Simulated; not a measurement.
# Ni7Yb3, PBE: a self-consistent calculation at fixed positions

Program: an electronic-structure code (development build), plane waves with its own PAW datasets. The cell is a known structure type with other elements put in, at an estimated volume. It was generated, and needn't be a real material.

## Input

Lengths are in Å, energies in eV and positions fractional. Keys for the starting density, mixing and convergence are left out.

```yaml
crystal:
  lattice:
    - [3.61859803, 0.0, 0.0]
    - [1.80929902, -10.75765542, 0.0]
    - [0.0, 0.0, -3.55579549]
  atoms:
    - { symbol: Ni, position: [0.205, 0.59, 0.5], spin: 2.0 }
    - { symbol: Ni, position: [0.795, 0.41, 0.5], spin: -2.0 }
    - { symbol: Ni, position: [0.095, 0.81, 0.0], spin: 2.0 }
    - { symbol: Ni, position: [0.905, 0.19, 0.0], spin: -2.0 }
    - { symbol: Yb, position: [0.0, 0.0, 0.5], spin: 1.0 }
    - { symbol: Ni, position: [0.403, 0.194, 0.5], spin: -2.0 }
    - { symbol: Ni, position: [0.597, 0.806, 0.5], spin: 2.0 }
    - { symbol: Ni, position: [0.5, 0.0, 0.0], spin: -2.0 }
    - { symbol: Yb, position: [0.317, 0.366, 0.0], spin: 1.0 }
    - { symbol: Yb, position: [0.683, 0.634, 0.0], spin: -1.0 }
kpoints:
  mp_grid: { grid: [5, 2, 5], shift: [0.5, 0.5, 0.5] }
magnetization:
  spin_polarized: true
scf:
  occupations: { method: methfessel_paxton, width: 0.0107 }
hamiltonian:
  pseudopotentials: { kind: paw }
  xc: pbe
basis:
  ecutwfc: 420
```

## Result

- Free energy: -82261.4856 eV per cell, -8226.1486 eV per atom (its zero depends on the PAW datasets)
- Energy extrapolated to zero smearing: -82261.4856 eV per cell
- Valence electrons: 198
- k-points at the start of the run: 15
- Spin: collinear
- Total spin moment of the cell: about -2.7 μB

Electrons near each atom are the smooth valence density's integral over a sphere (radii in Å: Ni 1.38, Yb 1.40). The spheres may overlap, only waves up to 11 Å⁻¹ are summed, and the values aren't ionic charges. The spin moments are the program's own, from other spheres that don't overlap.

| Atom | Electrons | Spin moment, μB |
|---|---|---|
| Ni 1 | 17.74 | -0.06 |
| Ni 2 | 17.74 | -0.06 |
| Ni 3 | 17.79 | -0.31 |
| Ni 4 | 17.79 | -0.31 |
| Yb 5 | 22.50 | -0.40 |
| Ni 6 | 17.77 | -0.33 |
| Ni 7 | 17.77 | -0.33 |
| Ni 8 | 17.77 | -0.27 |
| Yb 9 | 22.56 | -0.34 |
| Yb 10 | 22.56 | -0.34 |

Long-wave Fourier components of the smooth valence density, as its integral over the cell times exp(-iG·r), in electrons:

| h k l | d, Å | Re | Im |
|---|---|---|---|
| 0 1 0 | 10.758 | 5.27 | 0.00 |
| 0 2 0 | 5.379 | -2.38 | 0.00 |
| 0 3 0 | 3.586 | 13.8 | 0.00 |
| 1 0 0 | 3.568 | -2.98 | 0.00 |
| 1 1 0 | 3.568 | -2.98 | 0.00 |
| 0 0 1 | 3.556 | 3.29 | 0.00 |
| 0 1 1 | 3.376 | -1.57 | 0.00 |
| 0 1 -1 | 3.376 | -1.57 | 0.00 |
| 1 2 0 | 3.231 | 15.6 | 0.00 |
| 1 -1 0 | 3.231 | 15.6 | 0.00 |
| 0 2 1 | 2.966 | -17.1 | 0.00 |
| 0 2 -1 | 2.966 | -17.1 | 0.00 |
| 1 -2 0 | 2.769 | 1.68 | 0.00 |
| 1 3 0 | 2.769 | 1.68 | 0.00 |

This state isn't known to be the ground state.
